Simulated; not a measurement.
# Ni4CeCd, PBE: a self-consistent calculation at fixed positions

Program: an electronic-structure code (development build), plane waves with its own PAW datasets. The cell matches entry 7222711 of the Crystallography Open Database, at 1.019 times its volume per atom.

## Input

Lengths are in Å, energies in eV and positions fractional. Keys for the starting density, mixing and convergence are left out.

```yaml
crystal:
  lattice:
    - [0.0, 3.55656633, 3.55656633]
    - [3.55656633, 0.0, 3.55656633]
    - [3.55656633, 3.55656633, 0.0]
  atoms:
    - { symbol: Ni, position: [0.62567, 0.62567, 0.62567] }
    - { symbol: Ni, position: [0.12299, 0.62567, 0.62567] }
    - { symbol: Ni, position: [0.62567, 0.62567, 0.12299] }
    - { symbol: Ni, position: [0.62567, 0.12299, 0.62567] }
    - { symbol: Ce, position: [0.25, 0.25, 0.25] }
    - { symbol: Cd, position: [0.0, 0.0, 0.0] }
kpoints:
  mp_grid: { grid: [5, 5, 5], shift: [0.0, 0.0, 0.0] }
magnetization:
  spin_polarized: true
scf:
  occupations: { method: fermi_dirac, width: 0.0189 }
hamiltonian:
  pseudopotentials: { kind: paw }
  xc: pbe
basis:
  ecutwfc: 420
```

## Result

- Free energy: -38191.0179 eV per cell, -6365.1697 eV per atom (its zero depends on the PAW datasets)
- Energy extrapolated to zero smearing: -38191.0159 eV per cell
- Valence electrons: 104
- k-points at the start of the run: 10
- Spin: collinear
- Total spin moment of the cell: about -0.2 μB

Electrons near each atom are the smooth valence density's integral over a sphere (radii in Å: Ni 1.38, Ce 1.40, Cd 1.40). The spheres may overlap, only waves up to 11 Å⁻¹ are summed, and the values aren't ionic charges. The spin moments are the program's own, from other spheres that don't overlap.

| Atom | Electrons | Spin moment, μB |
|---|---|---|
| Ni 1 | 17.78 | -0.08 |
| Ni 2 | 17.78 | -0.08 |
| Ni 3 | 17.78 | -0.08 |
| Ni 4 | 17.78 | -0.08 |
| Ce 5 | 9.44 | 0.06 |
| Cd 6 | 18.85 | 0.00 |

Long-wave Fourier components of the smooth valence density, as the integral over the cell of the density times exp(-iG·r), in electrons:

| h k l | d, Å | Re | Im |
|---|---|---|---|
| 0 1 0 | 4.107 | -5.56 | 15.0 |
| 1 0 0 | 4.107 | -5.56 | 15.0 |
| 1 1 1 | 4.107 | -5.56 | -15.0 |
| 0 0 1 | 4.107 | -5.56 | 15.0 |
| 0 1 1 | 3.557 | 8.52 | 0.00 |
| 1 0 1 | 3.557 | 8.52 | 0.00 |
| 1 1 0 | 3.557 | 8.52 | 0.00 |
| 1 1 2 | 2.515 | 14.8 | 0.00 |
| 1 2 1 | 2.515 | 14.8 | 0.00 |
| 1 -1 0 | 2.515 | 14.8 | 0.00 |
| 2 1 1 | 2.515 | 14.8 | 0.00 |
| 0 1 -1 | 2.515 | 14.8 | 0.00 |
| 1 0 -1 | 2.515 | 14.8 | 0.00 |
| 0 1 2 | 2.145 | 25.7 | 17.5 |

This state isn't known to be the ground state. An open f shell has many self-consistent states, and a run often ends in a higher one.
